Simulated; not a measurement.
# Au2YbSi2, PBE0: a self-consistent calculation at fixed positions

Program: an electronic-structure code (development build), plane waves with its own PAW datasets. The cell is strained, with displaced atoms. It was generated, and needn't be a real material.

## Input

Lengths are in Å, energies in eV and positions fractional. Keys for the starting density, mixing and convergence are left out.

```yaml
crystal:
  lattice:
    - [-0.046641, 4.403676, 0.035266]
    - [4.289293, -0.046641, -0.007866]
    - [2.130546, 2.13718, -4.958449]
  atoms:
    - { symbol: Au, position: [0.765373, 0.250211, 0.4953] }
    - { symbol: Au, position: [0.259139, 0.748913, 0.504596] }
    - { symbol: Yb, position: [0.00779, 0.999168, 0.994696], spin: 1.0 }
    - { symbol: Si, position: [0.375947, 0.386999, 0.246889] }
    - { symbol: Si, position: [0.639173, 0.631632, 0.735827] }
kpoints:
  mp_grid: { grid: [3, 3, 2], shift: [0, 0, 0] }
magnetization:
  spin_polarized: true
scf:
  occupations: { method: fermi_dirac, width: 0.0906 }
hamiltonian:
  pseudopotentials: { kind: paw }
  xc: pbe0
basis:
  ecutwfc: 420
```

## Result

The hybrid ran on the mesh above. Its free energy and density were then corrected to a 5×5×4 mesh, by adding the change that a PBE run showed between the two meshes.

- Free energy: -41365.4752 eV per cell, -8273.0950 eV per atom (its zero depends on the PAW datasets)
- Valence electrons: 70
- k-points at the start of the run: 10
- Spin: collinear
- Total spin moment of the cell: about 0.1 μB

Electrons near each atom are the smooth valence density's integral over a sphere (radii in Å: Au 1.40, Yb 1.40, Si 1.40). The spheres may overlap, only waves up to 11 Å⁻¹ are summed, and the values aren't ionic charges. The spin moments are the program's own, from other spheres that don't overlap.

| Atom | Electrons | Spin moment, μB |
|---|---|---|
| Au 1 | 18.13 | 0.01 |
| Au 2 | 18.13 | 0.01 |
| Yb 3 | 22.07 | 0.02 |
| Si 4 | 3.52 | 0.01 |
| Si 5 | 3.62 | 0.01 |

Long-wave Fourier components of the smooth valence density, as its integral over the cell times exp(-iG·r), in electrons:

| h k l | d, Å | Re | Im |
|---|---|---|---|
| 0 0 1 | 4.972 | -11.2 | 0.67 |
| 1 0 0 | 4.050 | 16.9 | -0.85 |
| 1 0 1 | 4.002 | 16.5 | -0.33 |
| 0 1 1 | 3.943 | 15.6 | 0.74 |
| 0 1 0 | 3.933 | 16.0 | 0.26 |
| 1 -1 0 | 3.105 | -4.94 | 1.06 |
| 1 1 1 | 3.040 | -4.83 | 1.47 |
| 1 0 -1 | 2.669 | 15.3 | -1.29 |
| 1 -1 -1 | 2.651 | 35.8 | -3.00 |
| 1 0 2 | 2.627 | 15.3 | 0.39 |
| 0 1 2 | 2.627 | 17.2 | 1.14 |
| 0 1 -1 | 2.618 | 16.7 | -0.52 |
| 1 -1 1 | 2.617 | 35.5 | -1.95 |
| 1 1 0 | 2.603 | 35.3 | -2.17 |

This state isn't known to be the ground state.
